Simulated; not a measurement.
# Ag4I4, r2SCAN50: a self-consistent calculation at fixed positions

Program: an electronic-structure code (development build), plane waves with its own PAW datasets. The cell is strained, with displaced atoms. It was generated, and needn't be a real material.

## Input

Lengths are in Å, energies in eV and positions fractional. Keys for the starting density, mixing and convergence are left out.

```yaml
crystal:
  lattice:
    - [6.831364, 3.837156, -0.018162]
    - [-2.377157, 4.010422, -0.074369]
    - [4.650343, -0.200838, 7.571568]
  atoms:
    - { symbol: Ag, position: [0.163586, 0.500709, 0.015191] }
    - { symbol: Ag, position: [0.678748, 0.005577, 0.011248] }
    - { symbol: Ag, position: [0.055011, 0.245737, 0.491068] }
    - { symbol: Ag, position: [0.586491, 0.76922, 0.470766] }
    - { symbol: I, position: [0.492374, 0.190096, 0.343323] }
    - { symbol: I, position: [0.068348, 0.650698, 0.367953] }
    - { symbol: I, position: [0.344702, 0.923383, 0.869228] }
    - { symbol: I, position: [0.865076, 0.426608, 0.867464] }
kpoints:
  mp_grid: { grid: [2, 2, 1], shift: [0, 0, 0] }
magnetization:
  spin_polarized: false
scf:
  occupations: { method: fermi_dirac, width: 0.0198 }
hamiltonian:
  pseudopotentials: { kind: paw }
  xc: r2scan50
basis:
  ecutwfc: 500
```

## Result

The hybrid ran on the mesh above. Its free energy and density were then corrected to a 3×4×3 mesh, by adding the change that an r2SCAN run showed between the two meshes.

- Free energy: -60527.8126 eV per cell, -7565.9766 eV per atom (its zero depends on the PAW datasets)
- Valence electrons: 144
- k-points at the start of the run: 4
- Spin: not polarised

Electrons near each atom are the smooth valence density's integral over a sphere (radii in Å: Ag 1.40, I 1.40). The spheres may overlap, only waves up to 11 Å⁻¹ are summed, and the values aren't ionic charges.

| Atom | Electrons |
|---|---|
| Ag 1 | 18.05 |
| Ag 2 | 18.14 |
| Ag 3 | 18.21 |
| Ag 4 | 17.90 |
| I 5 | 15.22 |
| I 6 | 15.28 |
| I 7 | 15.15 |
| I 8 | 15.17 |

Long-wave Fourier components of the smooth valence density, as the integral over the cell of the density times exp(-iG·r), in electrons:

| h k l | d, Å | Re | Im |
|---|---|---|---|
| 0 0 1 | 7.540 | 2.21 | -8.61 |
| 1 0 0 | 6.966 | 3.10 | -4.41 |
| 1 0 1 | 6.937 | -3.72 | 6.77 |
| 0 1 -1 | 4.492 | 0.85 | -1.85 |
| 0 1 0 | 4.412 | -0.70 | -1.90 |
| 1 0 -1 | 4.241 | 2.65 | -3.09 |
| 1 0 2 | 4.221 | 11.0 | 1.02 |
| 1 -1 1 | 4.046 | -33.0 | -3.32 |
| 1 1 0 | 3.964 | -39.4 | -0.28 |
| 2 0 1 | 3.917 | -78.7 | -1.86 |
| 0 0 2 | 3.770 | 48.8 | 48.9 |
| 1 -1 2 | 3.603 | 24.6 | 25.6 |
| 1 1 -1 | 3.553 | -31.7 | 15.0 |
| 1 -1 0 | 3.528 | -37.4 | 23.9 |

This state isn't known to be the ground state.
